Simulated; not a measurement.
# BeNi, r2SCAN: a self-consistent calculation at fixed positions

Program: an electronic-structure code (development build), plane waves with its own PAW datasets. The cell is a known structure type with other elements put in, at an estimated volume. It was generated, and needn't be a real material.

## Input

Lengths are in Å, energies in eV and positions fractional. Keys for the starting density, mixing and convergence are left out.

```yaml
crystal:
  lattice:
    - [2.615625, 0.0, 0.0]
    - [0.0, 2.615625, 0.0]
    - [0.0, 0.0, 2.615625]
  atoms:
    - { symbol: Be, position: [0.0, 0.0, 0.0] }
    - { symbol: Ni, position: [0.5, 0.5, 0.5] }
kpoints:
  mp_grid: { grid: [7, 7, 7], shift: [0.5, 0.5, 0.5] }
magnetization:
  spin_polarized: false
scf:
  occupations: { method: gaussian, width: 0.0425 }
  lower_state_search: "off"
hamiltonian:
  pseudopotentials: { kind: paw }
  xc: r2scan
basis:
  ecutwfc: 500
```

## Result

- Free energy: -5939.5341 eV per cell, -2969.7670 eV per atom (its zero depends on the PAW datasets)
- Energy extrapolated to zero smearing: -5939.5329 eV per cell
- Valence electrons: 20
- k-points at the start of the run: 20
- Spin: not polarised

Electrons near each atom are the smooth valence density's integral over a sphere (radii in Å: Be 1.31, Ni 1.38). The spheres may overlap, only waves up to 11 Å⁻¹ are summed, and the values aren't ionic charges.

| Atom | Electrons |
|---|---|
| Be 1 | 2.45 |
| Ni 2 | 18.09 |

Long-wave Fourier components of the smooth valence density, as its integral over the cell times exp(-iG·r), in electrons:

| h k l | d, Å | Re | Im |
|---|---|---|---|
| 0 0 1 | 2.616 | -12.3 | 0.00 |
| 0 1 0 | 2.616 | -12.3 | 0.00 |
| 1 0 0 | 2.616 | -12.3 | 0.00 |
| 0 1 1 | 1.849 | 9.74 | 0.00 |
| 0 1 -1 | 1.849 | 9.74 | 0.00 |
| 1 0 1 | 1.849 | 9.74 | 0.00 |
| 1 0 -1 | 1.849 | 9.74 | 0.00 |
| 1 1 0 | 1.849 | 9.74 | 0.00 |
| 1 -1 0 | 1.849 | 9.74 | 0.00 |
| 1 1 1 | 1.510 | -7.97 | 0.00 |
| 1 1 -1 | 1.510 | -7.97 | 0.00 |
| 1 -1 1 | 1.510 | -7.97 | 0.00 |
| 1 -1 -1 | 1.510 | -7.97 | 0.00 |
| 0 0 2 | 1.308 | 6.43 | 0.00 |

This state isn't known to be the ground state.
